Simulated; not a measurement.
# Al2Ag2Te4, r2SCAN: a self-consistent calculation at fixed positions

Program: an electronic-structure code (development build), plane waves with its own PAW datasets. The cell is strained, with displaced atoms. It was generated, and needn't be a real material.

## Input

Lengths are in Å, energies in eV and positions fractional. Keys for the starting density, mixing and convergence are left out.

```yaml
crystal:
  lattice:
    - [-0.040428, 5.956174, 0.120365]
    - [6.47353, -0.040428, -0.019396]
    - [3.234773, 2.844791, -5.565268]
  atoms:
    - { symbol: Al, position: [0.512749, 0.491181, 0.005421] }
    - { symbol: Al, position: [0.26727, 0.736247, 0.518322] }
    - { symbol: Ag, position: [0.99857, 0.023377, 0.986412] }
    - { symbol: Ag, position: [0.735804, 0.225685, 0.522813] }
    - { symbol: Te, position: [0.364165, 0.367419, 0.759185] }
    - { symbol: Te, position: [0.642058, 0.098647, 0.269814] }
    - { symbol: Te, position: [0.871478, 0.902627, 0.747429] }
    - { symbol: Te, position: [0.127835, 0.632957, 0.236234] }
kpoints:
  mp_grid: { grid: [4, 3, 3], shift: [0.0, 0.5, 0.0] }
magnetization:
  spin_polarized: false
scf:
  occupations: { method: fermi_dirac, width: 0.0162 }
  lower_state_search: "off"
hamiltonian:
  pseudopotentials: { kind: paw }
  xc: r2scan
basis:
  ecutwfc: 500
```

## Result

- Free energy: -44268.8770 eV per cell, -5533.6096 eV per atom (its zero depends on the PAW datasets)
- Energy extrapolated to zero smearing: -44268.8770 eV per cell
- Valence electrons: 108
- k-points at the start of the run: 19
- Spin: not polarised

Electrons near each atom are the smooth valence density's integral over a sphere (radii in Å: Al 1.40, Ag 1.40, Te 1.40). The spheres may overlap, only waves up to 11 Å⁻¹ are summed, and the values aren't ionic charges.

| Atom | Electrons |
|---|---|
| Al 1 | 1.95 |
| Al 2 | 2.08 |
| Ag 3 | 18.47 |
| Ag 4 | 18.46 |
| Te 5 | 14.41 |
| Te 6 | 14.38 |
| Te 7 | 14.42 |
| Te 8 | 14.23 |

Long-wave Fourier components of the smooth valence density, as the integral over the cell of the density times exp(-iG·r), in electrons:

| h k l | d, Å | Re | Im |
|---|---|---|---|
| 0 1 1 | 5.622 | 16.3 | 15.1 |
| 0 0 1 | 5.612 | 0.17 | 4.05 |
| 0 1 0 | 5.593 | 21.0 | -17.3 |
| 1 0 0 | 5.348 | 14.5 | 15.4 |
| 1 0 1 | 5.173 | 16.4 | -16.3 |
| 1 -1 0 | 4.410 | 0.05 | 9.00 |
| 1 1 1 | 4.354 | 0.16 | -1.87 |
| 1 -1 -1 | 3.526 | 30.1 | -40.5 |
| 1 1 0 | 3.483 | 29.3 | 43.5 |
| 1 -1 1 | 3.412 | 29.2 | 40.8 |
| 1 1 2 | 3.398 | 26.7 | -41.7 |
| 0 1 2 | 3.248 | 12.0 | -10.2 |
| 0 2 1 | 3.236 | -12.1 | 0.47 |
| 0 1 -1 | 3.231 | 3.26 | 9.84 |

This state isn't known to be the ground state.
